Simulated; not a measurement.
# Al2ZnTe4Rh2Sn2, r2SCAN: a self-consistent calculation at fixed positions

Program: an electronic-structure code (development build), plane waves with its own PAW datasets. The cell is a stack of two films. It was generated, and needn't be a real material.

## Input

Lengths are in Å, energies in eV and positions fractional. Keys for the starting density, mixing and convergence are left out.

```yaml
crystal:
  lattice:
    - [5.687638, -0.2086, -0.055289]
    - [0.186505, -4.833543, 0.239644]
    - [-0.109334, -0.530032, 11.152363]
  atoms:
    - { symbol: Al, position: [0.913687, 0.458859, 0.422844] }
    - { symbol: Zn, position: [0.448255, 0.97762, 0.385163] }
    - { symbol: Al, position: [0.420335, 0.475868, 0.072301] }
    - { symbol: Te, position: [0.691729, 0.22059, 0.249126] }
    - { symbol: Te, position: [0.669248, 0.732547, 0.55123] }
    - { symbol: Te, position: [0.207849, 0.746522, 0.231707] }
    - { symbol: Te, position: [0.1682, 0.2822, 0.547722] }
    - { symbol: Rh, position: [0.392934, 0.813969, 0.736287] }
    - { symbol: Rh, position: [0.847472, 0.812537, 0.732088] }
    - { symbol: Sn, position: [0.678077, 0.272428, 0.821233] }
    - { symbol: Sn, position: [0.14432, 0.727415, 0.891509] }
kpoints:
  mp_grid: { grid: [3, 4, 2], shift: [0.5, 0.5, 0.0] }
magnetization:
  spin_polarized: false
scf:
  occupations: { method: fermi_dirac, width: 0.0303 }
  lower_state_search: "off"
hamiltonian:
  pseudopotentials: { kind: paw }
  xc: r2scan
basis:
  ecutwfc: 500
```

## Result

- Free energy: -57288.2370 eV per cell, -5208.0215 eV per atom (its zero depends on the PAW datasets)
- Energy extrapolated to zero smearing: -57288.2250 eV per cell
- Valence electrons: 144
- k-points at the start of the run: 12
- Spin: not polarised

Electrons near each atom are the smooth valence density's integral over a sphere (radii in Å: Al 1.40, Zn 1.40, Te 1.40, Rh 1.40, Sn 1.40). The spheres may overlap, only waves up to 11 Å⁻¹ are summed, and the values aren't ionic charges.

| Atom | Electrons |
|---|---|
| Al 1 | 2.70 |
| Zn 2 | 11.61 |
| Al 3 | 1.93 |
| Te 4 | 14.27 |
| Te 5 | 14.55 |
| Te 6 | 14.20 |
| Te 7 | 14.38 |
| Rh 8 | 16.37 |
| Rh 9 | 16.58 |
| Sn 10 | 12.06 |
| Sn 11 | 12.56 |

Long-wave Fourier components of the smooth valence density, as its integral over the cell times exp(-iG·r), in electrons:

| h k l | d, Å | Re | Im |
|---|---|---|---|
| 0 0 1 | 11.110 | -23.1 | 21.9 |
| 1 0 0 | 5.674 | -12.2 | 0.35 |
| 0 0 2 | 5.555 | -35.0 | 6.41 |
| 1 0 -1 | 5.105 | 17.3 | -7.86 |
| 1 0 1 | 5.003 | -0.58 | 1.27 |
| 0 1 0 | 4.806 | 13.1 | 27.2 |
| 0 1 1 | 4.578 | -28.8 | 1.40 |
| 0 1 -1 | 4.262 | 14.9 | 1.84 |
| 1 0 -2 | 4.020 | 5.17 | -4.69 |
| 1 0 2 | 3.921 | 8.72 | -15.6 |
| 0 1 2 | 3.825 | -9.50 | -8.26 |
| 1 1 0 | 3.814 | 4.74 | 3.29 |
| 0 0 3 | 3.703 | -18.4 | 12.2 |
| 1 1 1 | 3.677 | 40.3 | 8.89 |

This state isn't known to be the ground state.
